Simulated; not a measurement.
# Se2Na2Cu2PtF6Zn, a composed functional: a self-consistent calculation at fixed positions

Program: an electronic-structure code (development build), plane waves with its own PAW datasets. The cell is a stack of two films. It was generated, and needn't be a real material.

## Input

Lengths are in Å, energies in eV and positions fractional. Keys for the starting density, mixing and convergence are left out.

```yaml
crystal:
  lattice:
    - [6.246317, 0.018652, -0.002946]
    - [-0.013827, -4.642001, 0.049137]
    - [-0.004075, -0.091687, 8.572359]
  atoms:
    - { symbol: Se, position: [0.223094, 0.344901, 0.36829] }
    - { symbol: Se, position: [0.766774, 0.813141, 0.130366] }
    - { symbol: Na, position: [0.642843, 0.340049, 0.369292] }
    - { symbol: Na, position: [0.341515, 0.834612, 0.115224] }
    - { symbol: Cu, position: [0.005884, 0.366078, 0.115648] }
    - { symbol: Cu, position: [0.996605, 0.832314, 0.373098] }
    - { symbol: Pt, position: [0.964875, 0.843945, 0.646134] }
    - { symbol: F, position: [0.943202, 0.726325, 0.849489] }
    - { symbol: F, position: [0.794244, 0.118945, 0.695328] }
    - { symbol: F, position: [0.676102, 0.63987, 0.593568] }
    - { symbol: F, position: [0.451591, 0.449076, 0.870243] }
    - { symbol: F, position: [0.159862, 0.562888, 0.615818] }
    - { symbol: F, position: [0.293875, 0.991206, 0.690078] }
    - { symbol: Zn, position: [0.465099, 0.334081, 0.651157] }
kpoints:
  mp_grid: { grid: [3, 4, 2], shift: [0.0, 0.0, 0.5] }
magnetization:
  spin_polarized: false
scf:
  occupations: { method: fermi_dirac, width: 0.0105 }
  lower_state_search: "off"
hamiltonian:
  pseudopotentials: { kind: paw }
  xc: { exchange: { b88: 0.25, slater: 0.75 }, correlation: lyp }
basis:
  ecutwfc: 420
```

## Result

- Free energy: -47018.2000 eV per cell, -3358.4429 eV per atom (its zero depends on the PAW datasets)
- Energy extrapolated to zero smearing: -47018.1983 eV per cell
- Valence electrons: 160
- k-points at the start of the run: 12
- Spin: not polarised

Electrons near each atom are the smooth valence density's integral over a sphere (radii in Å: Se 1.40, Na 1.40, Cu 1.40, Pt 1.40, F 0.96, Zn 1.40). The spheres may overlap, only waves up to 11 Å⁻¹ are summed, and the values aren't ionic charges.

| Atom | Electrons |
|---|---|
| Se 1 | 14.91 |
| Se 2 | 14.85 |
| Na 3 | 8.37 |
| Na 4 | 8.25 |
| Cu 5 | 18.11 |
| Cu 6 | 18.46 |
| Pt 7 | 18.14 |
| F 8 | 6.72 |
| F 9 | 6.85 |
| F 10 | 6.64 |
| F 11 | 6.61 |
| F 12 | 6.82 |
| F 13 | 6.61 |
| Zn 14 | 11.44 |

Long-wave Fourier components of the smooth valence density, as its integral over the cell times exp(-iG·r), in electrons:

| h k l | d, Å | Re | Im |
|---|---|---|---|
| 0 0 1 | 8.571 | -21.9 | -5.15 |
| 1 0 0 | 6.246 | 34.9 | 1.10 |
| 1 0 -1 | 5.050 | -2.74 | 23.3 |
| 1 0 1 | 5.046 | -4.20 | -8.11 |
| 0 1 0 | 4.641 | -8.66 | 14.2 |
| 0 0 2 | 4.285 | -15.4 | -29.8 |
| 0 1 1 | 4.118 | -6.15 | 5.59 |
| 0 1 -1 | 4.045 | 0.91 | -3.19 |
| 1 -1 0 | 3.736 | 28.1 | -15.4 |
| 1 1 0 | 3.715 | -5.28 | 34.6 |
| 1 0 -2 | 3.535 | -12.8 | 3.58 |
| 1 0 2 | 3.532 | 10.1 | -4.29 |
| 1 -1 -1 | 3.447 | -35.6 | 18.6 |
| 1 1 1 | 3.429 | -30.4 | -8.86 |

This state isn't known to be the ground state.
